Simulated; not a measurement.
# Se6Cl2I2In4, PBE: a self-consistent calculation at fixed positions

Program: an electronic-structure code (development build), plane waves with its own PAW datasets. The cell is a known structure type with other elements put in, then strained and with its atoms displaced. It was generated, and needn't be a real material.

## Input

Lengths are in Å, energies in eV and positions fractional. Keys for the starting density, mixing and convergence are left out.

```yaml
crystal:
  lattice:
    - [8.174603, 0.066364, 0.071985]
    - [0.034179, 4.287321, 0.005107]
    - [-2.69703, -0.009262, 11.03934]
  atoms:
    - { symbol: Se, position: [0.036967, 0.250192, 0.151701] }
    - { symbol: Se, position: [0.948854, 0.752058, 0.855703] }
    - { symbol: Se, position: [0.195446, 0.241648, 0.6637] }
    - { symbol: Se, position: [0.806823, 0.745985, 0.338088] }
    - { symbol: Cl, position: [0.594677, 0.259402, 0.901948] }
    - { symbol: Cl, position: [0.401113, 0.735428, 0.096445] }
    - { symbol: I, position: [0.047981, 0.243807, 0.416822] }
    - { symbol: I, position: [0.949235, 0.732466, 0.588704] }
    - { symbol: Se, position: [0.692429, 0.233759, 0.585791] }
    - { symbol: Se, position: [0.312746, 0.749963, 0.420015] }
    - { symbol: In, position: [0.532575, 0.236564, 0.338376] }
    - { symbol: In, position: [0.479237, 0.763294, 0.660614] }
    - { symbol: In, position: [0.181645, 0.25234, 0.931296] }
    - { symbol: In, position: [0.814883, 0.746141, 0.068229] }
kpoints:
  mp_grid: { grid: [3, 4, 2], shift: [0.0, 0.5, 0.0] }
magnetization:
  spin_polarized: false
scf:
  occupations: { method: fermi_dirac }
  lower_state_search: "off"
hamiltonian:
  pseudopotentials: { kind: paw }
  xc: pbe
basis:
  ecutwfc: 420
```

## Result

- Free energy: -72391.0751 eV per cell, -5170.7911 eV per atom (its zero depends on the PAW datasets)
- Energy extrapolated to zero smearing: -72390.9396 eV per cell
- Valence electrons: 196
- k-points at the start of the run: 12
- Spin: not polarised

Electrons near each atom are the smooth valence density's integral over a sphere (radii in Å: Se 1.40, Cl 1.28, I 1.40, In 1.40). The spheres may overlap, only waves up to 11 Å⁻¹ are summed, and the values aren't ionic charges.

| Atom | Electrons |
|---|---|
| Se 1 | 14.84 |
| Se 2 | 14.83 |
| Se 3 | 14.89 |
| Se 4 | 14.91 |
| Cl 5 | 6.10 |
| Cl 6 | 6.10 |
| I 7 | 14.98 |
| I 8 | 14.98 |
| Se 9 | 14.86 |
| Se 10 | 14.84 |
| In 11 | 11.21 |
| In 12 | 11.22 |
| In 13 | 11.15 |
| In 14 | 11.17 |

Long-wave Fourier components of the smooth valence density, as its integral over the cell times exp(-iG·r), in electrons:

| h k l | d, Å | Re | Im |
|---|---|---|---|
| 0 0 1 | 11.063 | -31.9 | 0.68 |
| 1 0 0 | 7.957 | 33.4 | 2.47 |
| 1 0 -1 | 7.300 | 1.82 | 0.77 |
| 1 0 1 | 5.856 | 14.7 | -0.12 |
| 0 0 2 | 5.531 | 15.1 | -0.43 |
| 1 0 -2 | 5.124 | 2.16 | -0.87 |
| 0 1 0 | 4.287 | 1.38 | 0.01 |
| 1 0 2 | 4.121 | 9.48 | -0.92 |
| 2 0 -1 | 4.051 | -6.24 | 2.15 |
| 0 1 1 | 4.000 | -3.19 | 1.11 |
| 0 1 -1 | 3.994 | -1.21 | -0.51 |
| 2 0 0 | 3.979 | 12.0 | 1.68 |
| 1 1 0 | 3.800 | -24.2 | -0.99 |
| 1 -1 0 | 3.749 | 20.0 | 0.71 |

This state isn't known to be the ground state.
